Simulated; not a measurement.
# Si2Ir2Cl, r2SCAN: a self-consistent calculation at fixed positions

Program: an electronic-structure code (development build), plane waves with its own PAW datasets. The cell is a known structure type with other elements put in, at an estimated volume. It was generated, and needn't be a real material.

## Input

Lengths are in Å, energies in eV and positions fractional. Keys for the starting density, mixing and convergence are left out.

```yaml
crystal:
  lattice:
    - [0.0, 4.103351, 0.0]
    - [4.103351, 0.0, 0.0]
    - [2.051675, 2.051675, -4.808463]
  atoms:
    - { symbol: Si, position: [0.381, 0.381, 0.238] }
    - { symbol: Si, position: [0.619, 0.619, 0.762] }
    - { symbol: Ir, position: [0.75, 0.25, 0.5] }
    - { symbol: Ir, position: [0.25, 0.75, 0.5] }
    - { symbol: Cl, position: [0.0, 0.0, 0.0] }
kpoints:
  mp_grid: { grid: [5, 5, 4], shift: [0.5, 0.5, 0.5] }
magnetization:
  spin_polarized: false
scf:
  occupations: { method: fermi_dirac, width: 0.0364 }
  lower_state_search: "off"
hamiltonian:
  pseudopotentials: { kind: paw }
  xc: r2scan
basis:
  ecutwfc: 500
```

## Result

- Free energy: -26260.4808 eV per cell, -5252.0962 eV per atom (its zero depends on the PAW datasets)
- Energy extrapolated to zero smearing: -26260.4747 eV per cell
- Valence electrons: 49
- k-points at the start of the run: 30
- Spin: not polarised

Electrons near each atom are the smooth valence density's integral over a sphere (radii in Å: Si 1.40, Ir 1.40, Cl 1.28). The spheres may overlap, only waves up to 11 Å⁻¹ are summed, and the values aren't ionic charges.

| Atom | Electrons |
|---|---|
| Si 1 | 3.92 |
| Si 2 | 3.92 |
| Ir 3 | 16.20 |
| Ir 4 | 16.20 |
| Cl 5 | 6.17 |

Long-wave Fourier components of the smooth valence density, as its integral over the cell times exp(-iG·r), in electrons:

| h k l | d, Å | Re | Im |
|---|---|---|---|
| 0 0 1 | 4.809 | -21.6 | 0.00 |
| 0 1 0 | 3.774 | 1.98 | 0.00 |
| 1 0 0 | 3.774 | 1.98 | 0.00 |
| 0 1 1 | 3.774 | 1.98 | 0.00 |
| 1 0 1 | 3.774 | 1.98 | 0.00 |
| 1 1 1 | 2.901 | -14.1 | 0.00 |
| 1 -1 0 | 2.901 | -14.1 | 0.00 |
| 0 1 -1 | 2.526 | 3.43 | 0.00 |
| 1 0 -1 | 2.526 | 3.43 | 0.00 |
| 0 1 2 | 2.526 | 3.43 | 0.00 |
| 1 0 2 | 2.526 | 3.43 | 0.00 |
| 1 1 0 | 2.484 | 18.7 | 0.00 |
| 1 -1 1 | 2.484 | 18.7 | 0.00 |
| 1 -1 -1 | 2.484 | 18.7 | 0.00 |

This state isn't known to be the ground state.
